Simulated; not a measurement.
# Cu4Sc4O8, PBE +U: a self-consistent calculation at fixed positions

Program: an electronic-structure code (development build), plane waves with its own PAW datasets. The cell matches entry 4000165 of the Crystallography Open Database, at 1.044 times its volume per atom.

## Input

Lengths are in Å, energies in eV and positions fractional. Keys for the starting density, mixing and convergence are left out.

```yaml
crystal:
  lattice:
    - [1.63883985, 2.83855277, 0.0]
    - [4.91651954, -2.83855277, 0.0]
    - [0.0, 0.0, 11.58116872]
  atoms:
    - { symbol: Cu, position: [0.0, 0.3333, 0.25] }
    - { symbol: Cu, position: [0.5, 0.8333, 0.25] }
    - { symbol: Cu, position: [0.49995, 0.16665, 0.75] }
    - { symbol: Cu, position: [0.99995, 0.66665, 0.75] }
    - { symbol: Sc, position: [0.0, 0.0, 0.0] }
    - { symbol: Sc, position: [0.5, 0.5, 0.0] }
    - { symbol: Sc, position: [0.0, 0.0, 0.5] }
    - { symbol: Sc, position: [0.5, 0.5, 0.5] }
    - { symbol: O, position: [0.0, 0.3333, 0.08976] }
    - { symbol: O, position: [0.5, 0.8333, 0.08976] }
    - { symbol: O, position: [0.49995, 0.16665, 0.58976] }
    - { symbol: O, position: [0.99995, 0.66665, 0.58976] }
    - { symbol: O, position: [0.0, 0.3333, 0.41024] }
    - { symbol: O, position: [0.5, 0.8333, 0.41024] }
    - { symbol: O, position: [5.0e-05, 0.66665, 0.91024] }
    - { symbol: O, position: [0.50005, 0.16665, 0.91024] }
kpoints:
  mp_grid: { grid: [6, 3, 2], shift: [0.5, 0.0, 0.5] }
magnetization:
  spin_polarized: false
scf:
  occupations: { method: gaussian, width: 0.0684 }
hamiltonian:
  pseudopotentials: { kind: paw }
  xc: pbe
  hubbard:
    projectors: all-electron-ortho-atomic
    sites: [{ species: Cu, l: d, u_eff: 6.79 }]
basis:
  ecutwfc: 420
```

## Result

- Free energy: -39598.0906 eV per cell, -2474.8807 eV per atom (its zero depends on the PAW datasets)
- Energy extrapolated to zero smearing: -39598.0906 eV per cell
- Valence electrons: 168
- k-points at the start of the run: 18
- Spin: not polarised

Electrons near each atom are the smooth valence density's integral over a sphere (radii in Å: Cu 1.40, Sc 1.40, O 0.95). The spheres may overlap, only waves up to 11 Å⁻¹ are summed, and the values aren't ionic charges.

| Atom | Electrons |
|---|---|
| Cu 1 | 18.90 |
| Cu 2 | 18.90 |
| Cu 3 | 18.90 |
| Cu 4 | 18.90 |
| Sc 5 | 9.79 |
| Sc 6 | 9.79 |
| Sc 7 | 9.79 |
| Sc 8 | 9.79 |
| O 9 | 5.73 |
| O 10 | 5.73 |
| O 11 | 5.73 |
| O 12 | 5.73 |
| O 13 | 5.73 |
| O 14 | 5.73 |
| O 15 | 5.73 |
| O 16 | 5.73 |

Eigenvalues of the Hubbard occupation matrices (for one spin):

- Cu 1 3d: 0.90 1.00 1.00 1.00 1.00
- Cu 2 3d: 0.90 1.00 1.00 1.00 1.00
- Cu 3 3d: 0.90 1.00 1.00 1.00 1.00
- Cu 4 3d: 0.90 1.00 1.00 1.00 1.00

Long-wave Fourier components of the smooth valence density, as its integral over the cell times exp(-iG·r), in electrons:

| h k l | d, Å | Re | Im |
|---|---|---|---|
| 0 0 2 | 5.791 | -14.4 | 0.00 |
| 0 0 4 | 2.895 | 59.8 | 0.00 |
| 1 1 0 | 2.839 | -22.0 | -0.01 |
| 0 2 0 | 2.839 | -22.0 | -0.01 |
| 1 -1 0 | 2.839 | -22.0 | 0.00 |
| 1 1 1 | 2.757 | -64.2 | -0.02 |
| 1 1 -1 | 2.757 | 64.2 | 0.02 |
| 0 2 1 | 2.757 | 64.2 | 0.02 |
| 0 2 -1 | 2.757 | -64.2 | -0.02 |
| 1 -1 1 | 2.757 | 64.2 | 0.00 |
| 1 -1 -1 | 2.757 | -64.2 | 0.00 |
| 1 1 2 | 2.549 | 41.7 | 0.01 |
| 1 1 -2 | 2.549 | 41.7 | 0.00 |
| 0 2 2 | 2.549 | 41.7 | 0.01 |

This state isn't known to be the ground state.
